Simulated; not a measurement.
# Os2YbGe2, r2SCAN0: a self-consistent calculation at fixed positions

Program: an electronic-structure code (development build), plane waves with its own PAW datasets. The cell is a known structure type with other elements put in, then strained and with its atoms displaced. It was generated, and needn't be a real material.

## Input

Lengths are in Å, energies in eV and positions fractional. Keys for the starting density, mixing and convergence are left out.

```yaml
crystal:
  lattice:
    - [-0.005529, 4.097102, 0.000484]
    - [4.104474, -0.005529, 0.00604]
    - [2.042372, 2.045217, -4.822869]
  atoms:
    - { symbol: Os, position: [0.753468, 0.245887, 0.501678] }
    - { symbol: Os, position: [0.289621, 0.798632, 0.469117] }
    - { symbol: Yb, position: [0.991213, 0.076786, 0.046724] }
    - { symbol: Ge, position: [0.321104, 0.378732, 0.249608] }
    - { symbol: Ge, position: [0.591634, 0.555711, 0.778193] }
kpoints:
  mp_grid: { grid: [3, 3, 2], shift: [0, 0, 0] }
magnetization:
  spin_polarized: false
scf:
  occupations: { method: fermi_dirac }
hamiltonian:
  pseudopotentials: { kind: paw }
  xc: r2scan0
basis:
  ecutwfc: 500
```

## Result

The hybrid ran on the mesh above. Its free energy and density were then corrected to a 5×5×4 mesh, by adding the change that an r2SCAN run showed between the two meshes.

- Free energy: -45190.1889 eV per cell, -9038.0378 eV per atom (its zero depends on the PAW datasets)
- Valence electrons: 84
- k-points at the start of the run: 10
- Spin: not polarised

Electrons near each atom are the smooth valence density's integral over a sphere (radii in Å: Os 1.40, Yb 1.40, Ge 1.40). The spheres may overlap, only waves up to 11 Å⁻¹ are summed, and the values aren't ionic charges.

| Atom | Electrons |
|---|---|
| Os 1 | 15.37 |
| Os 2 | 15.27 |
| Yb 3 | 22.39 |
| Ge 4 | 14.29 |
| Ge 5 | 13.72 |

Long-wave Fourier components of the smooth valence density, as its integral over the cell times exp(-iG·r), in electrons:

| h k l | d, Å | Re | Im |
|---|---|---|---|
| 0 0 1 | 4.826 | -3.81 | -8.45 |
| 0 1 0 | 3.781 | 2.07 | -13.0 |
| 0 1 1 | 3.773 | -1.12 | -14.5 |
| 1 0 0 | 3.772 | 2.24 | -2.52 |
| 1 0 1 | 3.771 | 1.03 | -7.66 |
| 1 -1 0 | 2.904 | 14.5 | 9.52 |
| 1 1 1 | 2.896 | 12.6 | -0.19 |
| 0 1 -1 | 2.536 | 18.2 | 0.41 |
| 1 0 -1 | 2.531 | 28.2 | 8.50 |
| 1 0 2 | 2.530 | 23.0 | -6.51 |
| 0 1 2 | 2.529 | 19.4 | -12.6 |
| 1 -1 1 | 2.490 | 35.0 | 4.83 |
| 1 -1 -1 | 2.486 | 20.9 | 8.94 |
| 1 1 0 | 2.486 | 29.1 | -8.62 |

This state isn't known to be the ground state.
